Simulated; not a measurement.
# Cu4I4, PBE: a self-consistent calculation at fixed positions

Program: an electronic-structure code (development build), plane waves with its own PAW datasets. The cell is a crystal's, with a point defect. It was generated, and needn't be a real material.

## Input

Lengths are in Å, energies in eV and positions fractional. Keys for the starting density, mixing and convergence are left out.

```yaml
crystal:
  lattice:
    - [6.466566, 3.736457, -0.001903]
    - [-2.15644, 3.738048, 0.00085]
    - [-0.002264, 0.000308, 7.093569]
  atoms:
    - { symbol: Cu, position: [0.165267, 0.486798, 0.993403] }
    - { symbol: Cu, position: [0.665715, 0.993887, 0.996886] }
    - { symbol: Cu, position: [0.32454, 0.987047, 0.48865] }
    - { symbol: I, position: [0.828458, 0.48372, 0.500741] }
    - { symbol: I, position: [0.157601, 0.516389, 0.38346] }
    - { symbol: I, position: [0.668845, 0.996682, 0.389156] }
    - { symbol: Cu, position: [0.328828, 0.013331, 0.884803] }
    - { symbol: I, position: [0.829347, 0.49482, 0.886155] }
kpoints:
  mp_grid: { grid: [3, 4, 3], shift: [0.5, 0.0, 0.5] }
magnetization:
  spin_polarized: false
scf:
  occupations: { method: fermi_dirac }
  lower_state_search: "off"
hamiltonian:
  pseudopotentials: { kind: paw }
  xc: pbe
total_charge: -2
basis:
  ecutwfc: 420
```

## Result

- Free energy: -56525.4571 eV per cell, -7065.6821 eV per atom (its zero depends on the PAW datasets)
- Energy extrapolated to zero smearing: -56525.4101 eV per cell
- Valence electrons: 146
- k-points at the start of the run: 19
- Spin: not polarised

Electrons near each atom are the smooth valence density's integral over a sphere (radii in Å: Cu 1.40, I 1.40). The spheres may overlap, only waves up to 11 Å⁻¹ are summed, and the values aren't ionic charges.

| Atom | Electrons |
|---|---|
| Cu 1 | 18.39 |
| Cu 2 | 18.44 |
| Cu 3 | 18.43 |
| I 4 | 15.66 |
| I 5 | 15.32 |
| I 6 | 15.42 |
| Cu 7 | 18.27 |
| I 8 | 15.34 |

Long-wave Fourier components of the smooth valence density, as its integral over the cell times exp(-iG·r), in electrons:

| h k l | d, Å | Re | Im |
|---|---|---|---|
| 1 0 0 | 7.468 | -1.24 | -4.45 |
| 0 0 1 | 7.094 | 4.83 | 1.87 |
| 1 0 -1 | 5.145 | -1.71 | 1.18 |
| 1 0 1 | 5.142 | 0.87 | -0.81 |
| 0 1 0 | 4.316 | 7.22 | -0.92 |
| 1 1 0 | 3.738 | -53.7 | -2.50 |
| 1 -1 0 | 3.735 | -54.7 | -0.20 |
| 2 0 0 | 3.734 | -57.5 | -2.65 |
| 0 1 1 | 3.688 | 0.90 | -1.66 |
| 0 1 -1 | 3.686 | -3.58 | -4.68 |
| 0 0 2 | 3.547 | 64.8 | 53.5 |
| 1 1 1 | 3.307 | 16.5 | 16.1 |
| 1 1 -1 | 3.307 | -34.6 | 20.0 |
| 1 -1 -1 | 3.306 | -24.8 | 17.4 |

This state isn't known to be the ground state.
